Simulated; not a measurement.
# O2Ru2I2, a composed functional: a self-consistent calculation at fixed positions

Program: an electronic-structure code (development build), plane waves with its own PAW datasets. The cell is a known structure type with other elements put in, then strained and with its atoms displaced. It was generated, and needn't be a real material.

## Input

Lengths are in Å, energies in eV and positions fractional. Keys for the starting density, mixing and convergence are left out.

```yaml
crystal:
  lattice:
    - [3.810785, -0.030061, -0.005995]
    - [-0.030061, 3.795122, 0.012174]
    - [-0.013605, 0.027627, 8.708252]
  atoms:
    - { symbol: O, position: [0.979506, 0.002927, 0.982227] }
    - { symbol: O, position: [0.515286, 0.480119, 0.991365] }
    - { symbol: Ru, position: [0.997507, 0.521844, 0.126698] }
    - { symbol: Ru, position: [0.508381, 0.013149, 0.868741] }
    - { symbol: I, position: [0.974469, 0.513022, 0.667942] }
    - { symbol: I, position: [0.492685, 0.999949, 0.320543] }
kpoints:
  mp_grid: { grid: [5, 5, 2], shift: [0.5, 0.0, 0.0] }
magnetization:
  spin_polarized: false
scf:
  occupations: { method: fermi_dirac }
  lower_state_search: "off"
hamiltonian:
  pseudopotentials: { kind: paw }
  xc: { exchange: r2scan, correlation: pbe }
basis:
  ecutwfc: 500
```

## Result

- Free energy: -27966.3585 eV per cell, -4661.0597 eV per atom (its zero depends on the PAW datasets)
- Energy extrapolated to zero smearing: -27966.2352 eV per cell
- Valence electrons: 78
- k-points at the start of the run: 26
- Spin: not polarised

Electrons near each atom are the smooth valence density's integral over a sphere (radii in Å: O 0.95, Ru 1.40, I 1.40). The spheres may overlap, only waves up to 11 Å⁻¹ are summed, and the values aren't ionic charges.

| Atom | Electrons |
|---|---|
| O 1 | 5.57 |
| O 2 | 5.57 |
| Ru 3 | 14.58 |
| Ru 4 | 14.77 |
| I 5 | 15.03 |
| I 6 | 15.03 |

Long-wave Fourier components of the smooth valence density, as its integral over the cell times exp(-iG·r), in electrons:

| h k l | d, Å | Re | Im |
|---|---|---|---|
| 0 0 1 | 8.708 | 17.5 | 0.73 |
| 0 0 2 | 4.354 | -5.76 | 0.56 |
| 1 0 0 | 3.810 | -0.12 | 3.29 |
| 0 1 0 | 3.795 | 0.13 | 0.91 |
| 1 0 -1 | 3.495 | 2.00 | -3.85 |
| 1 0 1 | 3.487 | -2.91 | 5.63 |
| 0 1 1 | 3.487 | 1.50 | -5.11 |
| 0 1 -1 | 3.471 | -0.41 | 3.65 |
| 0 0 3 | 2.903 | 13.6 | 3.59 |
| 1 0 -2 | 2.872 | 0.45 | 33.9 |
| 0 1 2 | 2.870 | 1.01 | 33.4 |
| 1 0 2 | 2.863 | 2.79 | -33.0 |
| 0 1 -2 | 2.852 | -4.45 | -35.2 |
| 1 -1 0 | 2.710 | -27.4 | -4.52 |

This state isn't known to be the ground state.
